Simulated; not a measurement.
# La4Cu8, r2SCAN: a self-consistent calculation at fixed positions

Program: an electronic-structure code (development build), plane waves with its own PAW datasets. The cell is a slab in vacuum. It was generated, and needn't be a real material.

## Input

Lengths are in Å, energies in eV and positions fractional. Keys for the starting density, mixing and convergence are left out.

```yaml
crystal:
  lattice:
    - [4.311206, 0.0, 0.0]
    - [1.916416, 5.509292, 0.0]
    - [0.0, 0.0, 26.35918325]
  atoms:
    - { symbol: La, position: [0.095363, 0.236779, 0.35082884] }
    - { symbol: La, position: [0.40265, 0.734099, 0.4371296] }
    - { symbol: La, position: [0.699055, 0.230975, 0.54737712] }
    - { symbol: La, position: [0.943097, 0.712924, 0.64728683] }
    - { symbol: Cu, position: [0.406892, 0.623211, 0.32246826] }
    - { symbol: Cu, position: [0.667221, 0.163541, 0.43105797] }
    - { symbol: Cu, position: [0.942229, 0.625045, 0.54235168] }
    - { symbol: Cu, position: [0.213231, 0.097079, 0.62928251] }
    - { symbol: Cu, position: [0.84178, 0.868903, 0.36379514] }
    - { symbol: Cu, position: [0.114237, 0.304843, 0.47030672] }
    - { symbol: Cu, position: [0.418365, 0.819816, 0.55945914] }
    - { symbol: Cu, position: [0.628237, 0.261021, 0.67753174] }
kpoints:
  mp_grid: { grid: [5, 3, 1], shift: [0.0, 0.0, 0.0] }
magnetization:
  spin_polarized: false
scf:
  occupations: { method: fermi_dirac }
  lower_state_search: "off"
hamiltonian:
  pseudopotentials: { kind: paw }
  xc: r2scan
efield:
  axis: 3
  dipole_correction: true
basis:
  ecutwfc: 500
```

## Result

- Free energy: -78106.6271 eV per cell, -6508.8856 eV per atom (its zero depends on the PAW datasets)
- Energy extrapolated to zero smearing: -78106.4792 eV per cell
- Valence electrons: 196
- k-points at the start of the run: 8
- Spin: not polarised

Electrons near each atom are the smooth valence density's integral over a sphere (radii in Å: La 1.40, Cu 1.40). The spheres may overlap, only waves up to 11 Å⁻¹ are summed, and the values aren't ionic charges.

| Atom | Electrons |
|---|---|
| La 1 | 8.20 |
| La 2 | 8.18 |
| La 3 | 8.20 |
| La 4 | 8.14 |
| Cu 5 | 18.28 |
| Cu 6 | 18.66 |
| Cu 7 | 18.69 |
| Cu 8 | 18.51 |
| Cu 9 | 18.57 |
| Cu 10 | 18.60 |
| Cu 11 | 18.66 |
| Cu 12 | 18.26 |

Long-wave Fourier components of the smooth valence density, as its integral over the cell times exp(-iG·r), in electrons:

| h k l | d, Å | Re | Im |
|---|---|---|---|
| 0 0 1 | 26.359 | -147 | -1.19 |
| 0 0 2 | 13.180 | 42.7 | 0.19 |
| 0 0 3 | 8.786 | 32.4 | 3.08 |
| 0 0 4 | 6.590 | -34.9 | -6.51 |
| 0 1 0 | 5.509 | 9.71 | -5.87 |
| 0 1 1 | 5.393 | 9.92 | 11.2 |
| 0 1 -1 | 5.393 | -26.8 | -2.82 |
| 0 0 5 | 5.272 | -4.78 | 7.75 |
| 0 1 2 | 5.083 | -5.42 | -5.74 |
| 0 1 -2 | 5.083 | 8.56 | 2.75 |
| 0 1 3 | 4.668 | -17.0 | -4.57 |
| 0 1 -3 | 4.668 | 44.5 | 8.42 |
| 0 0 6 | 4.393 | 26.2 | -6.39 |
| 0 1 4 | 4.227 | 32.0 | 8.45 |

This state isn't known to be the ground state.
